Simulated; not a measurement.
# Nb2N6C6S2, PBE: a self-consistent calculation at fixed positions

Program: an electronic-structure code (development build), plane waves with its own PAW datasets. The cell is a known structure type with other elements put in, then strained and with its atoms displaced. It was generated, and needn't be a real material.

## Input

Lengths are in Å, energies in eV and positions fractional. Keys for the starting density, mixing and convergence are left out.

```yaml
crystal:
  lattice:
    - [6.866201, 0.000359, -0.000384]
    - [-3.43279, 5.943805, 5.3e-05]
    - [-3.43337, 1.980993, 6.659024]
  atoms:
    - { symbol: Nb, position: [0.000915, 0.999056, 0.997725] }
    - { symbol: Nb, position: [0.498087, 0.501288, 0.499671] }
    - { symbol: "N", position: [0.436526, 0.268674, 0.309063] }
    - { symbol: "N", position: [0.726327, 0.852016, 0.312299] }
    - { symbol: "N", position: [0.148922, 0.562991, 0.310086] }
    - { symbol: "N", position: [0.563511, 0.721421, 0.690701] }
    - { symbol: "N", position: [0.271646, 0.14949, 0.686569] }
    - { symbol: "N", position: [0.856599, 0.44139, 0.690952] }
    - { symbol: C, position: [0.294487, 0.184414, 0.179874] }
    - { symbol: C, position: [0.817454, 0.931971, 0.175407] }
    - { symbol: C, position: [0.068498, 0.708507, 0.173884] }
    - { symbol: C, position: [0.709542, 0.817886, 0.822663] }
    - { symbol: C, position: [0.183439, 0.071504, 0.819238] }
    - { symbol: C, position: [0.926619, 0.290451, 0.821504] }
    - { symbol: S, position: [0.191587, 0.803388, 0.579327] }
    - { symbol: S, position: [0.811515, 0.193132, 0.421409] }
kpoints:
  mp_grid: { grid: [3, 3, 3], shift: [0.0, 0.0, 0.0] }
magnetization:
  spin_polarized: false
scf:
  occupations: { method: fermi_dirac }
  lower_state_search: "off"
hamiltonian:
  pseudopotentials: { kind: paw }
  xc: pbe
basis:
  ecutwfc: 420
```

## Result

- Free energy: -14703.4559 eV per cell, -918.9660 eV per atom (its zero depends on the PAW datasets)
- Energy extrapolated to zero smearing: -14703.1507 eV per cell
- Valence electrons: 92
- k-points at the start of the run: 14
- Spin: not polarised

Electrons near each atom are the smooth valence density's integral over a sphere (radii in Å: Nb 1.40, N 1.02, C 1.06, S 1.32). The spheres may overlap, only waves up to 11 Å⁻¹ are summed, and the values aren't ionic charges.

| Atom | Electrons |
|---|---|
| Nb 1 | 12.42 |
| Nb 2 | 10.81 |
| N 3 | 5.28 |
| N 4 | 5.11 |
| N 5 | 5.14 |
| N 6 | 5.14 |
| N 7 | 5.21 |
| N 8 | 5.18 |
| C 9 | 4.64 |
| C 10 | 4.37 |
| C 11 | 4.44 |
| C 12 | 4.44 |
| C 13 | 4.53 |
| C 14 | 4.49 |
| S 15 | 4.81 |
| S 16 | 4.81 |

Long-wave Fourier components of the smooth valence density, as its integral over the cell times exp(-iG·r), in electrons:

| h k l | d, Å | Re | Im |
|---|---|---|---|
| 0 0 1 | 6.659 | -9.47 | 0.23 |
| 1 0 0 | 5.699 | 6.79 | -0.22 |
| 1 -1 -1 | 5.699 | 6.36 | -0.74 |
| 0 1 0 | 5.697 | 6.38 | 0.14 |
| 1 0 -1 | 5.109 | 22.0 | -0.09 |
| 1 -1 0 | 5.109 | 22.2 | 0.12 |
| 0 1 1 | 5.108 | 21.9 | -0.08 |
| 1 -1 -2 | 3.824 | 18.1 | 0.12 |
| 1 0 1 | 3.824 | 17.6 | 0.63 |
| 0 1 -1 | 3.824 | 18.0 | 0.21 |
| 2 -1 -1 | 3.433 | 7.11 | 0.01 |
| 1 1 0 | 3.432 | 7.25 | 0.15 |
| 1 -2 -1 | 3.432 | 7.66 | 0.18 |
| 0 0 2 | 3.329 | -6.42 | 0.09 |

This state isn't known to be the ground state.
